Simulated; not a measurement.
# Sr2Cu2O4, PBE: a self-consistent calculation at fixed positions

Program: an electronic-structure code (development build), plane waves with its own PAW datasets. The cell is strained, with displaced atoms. It was generated, and needn't be a real material.

## Input

Lengths are in Å, energies in eV and positions fractional. Keys for the starting density, mixing and convergence are left out.

```yaml
crystal:
  lattice:
    - [3.563148, -0.012071, 0.012575]
    - [1.809215, -8.254087, 0.021991]
    - [-0.01383, 0.007543, -3.967917]
  atoms:
    - { symbol: Sr, position: [0.300296, 0.300924, 0.745337] }
    - { symbol: Sr, position: [0.656561, 0.643691, 0.278021] }
    - { symbol: Cu, position: [0.118772, 0.868859, 0.741315] }
    - { symbol: Cu, position: [0.938313, 0.130148, 0.207934] }
    - { symbol: O, position: [0.972088, 0.10047, 0.800829] }
    - { symbol: O, position: [0.037818, 0.873862, 0.223374] }
    - { symbol: O, position: [0.23799, 0.652769, 0.782653] }
    - { symbol: O, position: [0.809451, 0.359027, 0.249712] }
kpoints:
  mp_grid: { grid: [5, 3, 5], shift: [0.0, 0.0, 0.5] }
magnetization:
  spin_polarized: false
scf:
  occupations: { method: fermi_dirac }
  lower_state_search: "off"
hamiltonian:
  pseudopotentials: { kind: paw }
  xc: pbe
basis:
  ecutwfc: 420
```

## Result

- Free energy: -22610.3897 eV per cell, -2826.2987 eV per atom (its zero depends on the PAW datasets)
- Energy extrapolated to zero smearing: -22610.3557 eV per cell
- Valence electrons: 82
- k-points at the start of the run: 38
- Spin: not polarised

Electrons near each atom are the smooth valence density's integral over a sphere (radii in Å: Sr 1.40, Cu 1.40, O 0.95). The spheres may overlap, only waves up to 11 Å⁻¹ are summed, and the values aren't ionic charges.

| Atom | Electrons |
|---|---|
| Sr 1 | 8.16 |
| Sr 2 | 8.18 |
| Cu 3 | 19.32 |
| Cu 4 | 19.69 |
| O 5 | 5.83 |
| O 6 | 5.59 |
| O 7 | 5.66 |
| O 8 | 5.64 |

Long-wave Fourier components of the smooth valence density, as its integral over the cell times exp(-iG·r), in electrons:

| h k l | d, Å | Re | Im |
|---|---|---|---|
| 0 1 0 | 8.248 | 18.3 | -0.34 |
| 0 2 0 | 4.124 | -10.3 | -1.97 |
| 0 0 1 | 3.968 | 5.59 | 0.27 |
| 0 1 -1 | 3.581 | 18.3 | -6.37 |
| 0 1 1 | 3.570 | -10.1 | -1.04 |
| 1 1 0 | 3.487 | 37.9 | -7.99 |
| 1 0 0 | 3.478 | 32.4 | -5.84 |
| 1 2 0 | 2.999 | 15.9 | 4.29 |
| 1 -1 0 | 2.981 | 11.6 | -0.91 |
| 0 2 -1 | 2.865 | 18.1 | -3.22 |
| 0 2 1 | 2.854 | -17.7 | -7.22 |
| 0 3 0 | 2.749 | -10.8 | 2.01 |
| 1 1 -1 | 2.630 | 20.0 | -1.48 |
| 1 0 -1 | 2.623 | -22.2 | 3.16 |

This state isn't known to be the ground state.
